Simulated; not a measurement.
# GaP, LDA with spin-orbit coupling: a self-consistent calculation at fixed positions

Program: an electronic-structure code (development build), plane waves with its own PAW datasets. The cell matches entry 9008846 of the Crystallography Open Database, at 1.003 times its volume per atom.

## Input

Lengths are in Å, energies in eV and positions fractional. Keys for the starting density, mixing and convergence are left out.

```yaml
crystal:
  lattice:
    - [0.0, 2.727732, 2.727732]
    - [2.727732, 0.0, 2.727732]
    - [2.727732, 2.727732, 0.0]
  atoms:
    - { symbol: Ga, position: [0.0, 0.0, 0.0] }
    - { symbol: P, position: [0.25, 0.25, 0.25] }
kpoints:
  mp_grid: { grid: [6, 6, 6], shift: [0.0, 0.0, 0.0] }
magnetization:
  noncollinear: true
  spin_orbit: true
scf:
  occupations: { method: fermi_dirac }
hamiltonian:
  pseudopotentials: { kind: paw_fr }
  xc: lda
basis:
  ecutwfc: 420
```

## Result

- Free energy: -4433.8132 eV per cell, -2216.9066 eV per atom (its zero depends on the PAW datasets)
- Energy extrapolated to zero smearing: -4433.8132 eV per cell
- Valence electrons: 18
- k-points at the start of the run: 16
- Spin: spinor wavefunctions, with every site's spin moment under 0.01 μB

Electrons near each atom are the smooth valence density's integral over a sphere (radii in Å: Ga 1.40, P 1.39). The spheres may overlap, only waves up to 11 Å⁻¹ are summed, and the values aren't ionic charges.

| Atom | Electrons |
|---|---|
| Ga 1 | 12.37 |
| P 2 | 4.63 |

Long-wave Fourier components of the smooth valence density, as its integral over the cell times exp(-iG·r), in electrons:

| h k l | d, Å | Re | Im |
|---|---|---|---|
| 0 0 1 | 3.150 | 9.32 | -2.01 |
| 0 1 0 | 3.150 | 9.32 | -2.01 |
| 1 0 0 | 3.150 | 9.32 | -2.01 |
| 1 1 1 | 3.150 | 9.32 | 2.01 |
| 0 1 1 | 2.728 | 7.18 | 0.00 |
| 1 0 1 | 2.728 | 7.18 | 0.00 |
| 1 1 0 | 2.728 | 7.18 | 0.00 |
| 0 1 -1 | 1.929 | 6.95 | 0.00 |
| 1 0 -1 | 1.929 | 6.95 | 0.00 |
| 1 1 2 | 1.929 | 6.95 | 0.00 |
| 1 2 1 | 1.929 | 6.95 | 0.00 |
| 1 -1 0 | 1.929 | 6.95 | 0.00 |
| 2 1 1 | 1.929 | 6.95 | 0.00 |
| 0 1 2 | 1.645 | 5.81 | -0.13 |

This state isn't known to be the ground state.
